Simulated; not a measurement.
# Ru3LuB2, a composed functional: a self-consistent calculation at fixed positions

Program: an electronic-structure code (development build), plane waves with its own PAW datasets. The cell is disordered. It was generated, and needn't be a real material.

## Input

Lengths are in Å, energies in eV and positions fractional. Keys for the starting density, mixing and convergence are left out.

```yaml
crystal:
  lattice:
    - [4.196737, -2.004954, 0.036717]
    - [0.594599, 3.815233, 0.418941]
    - [-0.575301, -0.499662, 5.02455]
  atoms:
    - { symbol: Ru, position: [0.957751, 0.13843, 0.894518] }
    - { symbol: Ru, position: [0.341534, 0.839689, 0.074354] }
    - { symbol: Ru, position: [0.542523, 0.414966, 0.8205] }
    - { symbol: Lu, position: [0.125056, 0.2709, 0.40342] }
    - { symbol: B, position: [0.548146, 0.895914, 0.594269] }
    - { symbol: B, position: [0.681123, 0.621073, 0.287459] }
kpoints:
  mp_grid: { grid: [4, 5, 4], shift: [0.0, 0.5, 0.5] }
magnetization:
  spin_polarized: false
scf:
  occupations: { method: fermi_dirac, width: 0.0476 }
  lower_state_search: "off"
hamiltonian:
  pseudopotentials: { kind: paw }
  xc: { exchange: { rpbe: 0.27, pbe: 0.73 }, correlation: pbe }
basis:
  ecutwfc: 420
```

## Result

- Free energy: -32686.9860 eV per cell, -5447.8310 eV per atom (its zero depends on the PAW datasets)
- Energy extrapolated to zero smearing: -32686.9642 eV per cell
- Valence electrons: 79
- k-points at the start of the run: 40
- Spin: not polarised

Electrons near each atom are the smooth valence density's integral over a sphere (radii in Å: Ru 1.40, Lu 1.40, B 1.15). The spheres may overlap, only waves up to 11 Å⁻¹ are summed, and the values aren't ionic charges.

| Atom | Electrons |
|---|---|
| Ru 1 | 15.33 |
| Ru 2 | 15.31 |
| Ru 3 | 15.43 |
| Lu 4 | 23.16 |
| B 5 | 2.66 |
| B 6 | 2.47 |

Long-wave Fourier components of the smooth valence density, as its integral over the cell times exp(-iG·r), in electrons:

| h k l | d, Å | Re | Im |
|---|---|---|---|
| 0 0 1 | 5.074 | 7.91 | 1.00 |
| 1 0 0 | 4.452 | 4.94 | -16.0 |
| 0 1 0 | 3.723 | 1.22 | -21.7 |
| 1 0 -1 | 3.444 | 3.93 | 13.4 |
| 1 -1 0 | 3.367 | 13.0 | 17.4 |
| 1 0 1 | 3.257 | -24.7 | -2.41 |
| 0 1 -1 | 3.035 | 3.73 | 15.8 |
| 0 1 1 | 2.969 | 10.4 | 9.26 |
| 1 -1 -1 | 2.834 | -17.8 | -12.7 |
| 1 -1 1 | 2.778 | -2.92 | -2.68 |
| 0 0 2 | 2.537 | 6.44 | 21.4 |
| 1 1 0 | 2.523 | 4.37 | -20.2 |
| 1 1 -1 | 2.304 | 27.8 | -15.5 |
| 1 0 -2 | 2.260 | 5.70 | -22.1 |

This state isn't known to be the ground state.
